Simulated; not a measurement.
# Rb2S8Ce2Si2, a composed functional: a self-consistent calculation at fixed positions

Program: an electronic-structure code (development build), plane waves with its own PAW datasets. The cell is a known structure type with other elements put in, at an estimated volume. It was generated, and needn't be a real material.

## Input

Lengths are in Å, energies in eV and positions fractional. Keys for the starting density, mixing and convergence are left out.

```yaml
crystal:
  lattice:
    - [6.667922, 0.0, 0.0]
    - [0.0, 6.740133, 0.0]
    - [-2.673168, 0.0, 8.462227]
  atoms:
    - { symbol: Rb, position: [0.7217, 0.25, 0.9329] }
    - { symbol: Rb, position: [0.2783, 0.75, 0.0671] }
    - { symbol: S, position: [0.0005, 0.9982, 0.2732] }
    - { symbol: S, position: [0.9995, 0.4982, 0.7268] }
    - { symbol: S, position: [0.9995, 0.0018, 0.7268] }
    - { symbol: S, position: [0.0005, 0.5018, 0.2732] }
    - { symbol: Ce, position: [0.76945, 0.25, 0.44972] }
    - { symbol: Ce, position: [0.23055, 0.75, 0.55028] }
    - { symbol: Si, position: [0.212, 0.25, 0.3124] }
    - { symbol: Si, position: [0.788, 0.75, 0.6876] }
    - { symbol: S, position: [0.4082, 0.25, 0.1634] }
    - { symbol: S, position: [0.5918, 0.75, 0.8366] }
    - { symbol: S, position: [0.3908, 0.25, 0.5621] }
    - { symbol: S, position: [0.6092, 0.75, 0.4379] }
kpoints:
  mp_grid: { grid: [3, 3, 2], shift: [0.0, 0.0, 0.0] }
magnetization:
  spin_polarized: false
scf:
  occupations: { method: cold, width: 0.0489 }
  lower_state_search: "off"
hamiltonian:
  pseudopotentials: { kind: paw }
  xc: { exchange: { b88: 0.48, pbe: 0.52 }, correlation: lyp }
basis:
  ecutwfc: 420
```

## Result

- Free energy: -28243.9376 eV per cell, -2017.4241 eV per atom (its zero depends on the PAW datasets)
- Energy extrapolated to zero smearing: -28243.9212 eV per cell
- Valence electrons: 98
- k-points at the start of the run: 8
- Spin: not polarised

Electrons near each atom are the smooth valence density's integral over a sphere (radii in Å: Rb 1.40, S 1.32, Ce 1.40, Si 1.40). The spheres may overlap, only waves up to 11 Å⁻¹ are summed, and the values aren't ionic charges.

| Atom | Electrons |
|---|---|
| Rb 1 | 7.45 |
| Rb 2 | 7.45 |
| S 3 | 5.43 |
| S 4 | 5.43 |
| S 5 | 5.43 |
| S 6 | 5.43 |
| Ce 7 | 9.20 |
| Ce 8 | 9.20 |
| Si 9 | 4.00 |
| Si 10 | 4.00 |
| S 11 | 5.43 |
| S 12 | 5.43 |
| S 13 | 5.39 |
| S 14 | 5.39 |

Long-wave Fourier components of the smooth valence density, as its integral over the cell times exp(-iG·r), in electrons:

| h k l | d, Å | Re | Im |
|---|---|---|---|
| 0 0 1 | 8.462 | -15.3 | 0.00 |
| 1 0 0 | 6.358 | 5.01 | 0.00 |
| 1 0 -1 | 6.030 | 2.56 | 0.00 |
| 0 1 1 | 5.272 | -8.69 | 0.00 |
| 0 1 -1 | 5.272 | 8.69 | 0.00 |
| 1 1 0 | 4.625 | 12.7 | 0.00 |
| 1 -1 0 | 4.625 | -12.7 | 0.00 |
| 1 1 -1 | 4.494 | -0.42 | 0.00 |
| 1 -1 -1 | 4.494 | 0.42 | 0.00 |
| 1 0 1 | 4.477 | -10.2 | 0.00 |
| 0 0 2 | 4.231 | 2.70 | 0.00 |
| 1 0 -2 | 4.145 | 4.11 | 0.00 |
| 1 1 1 | 3.729 | 2.44 | 0.00 |
| 1 -1 1 | 3.729 | -2.44 | 0.00 |

This state isn't known to be the ground state.
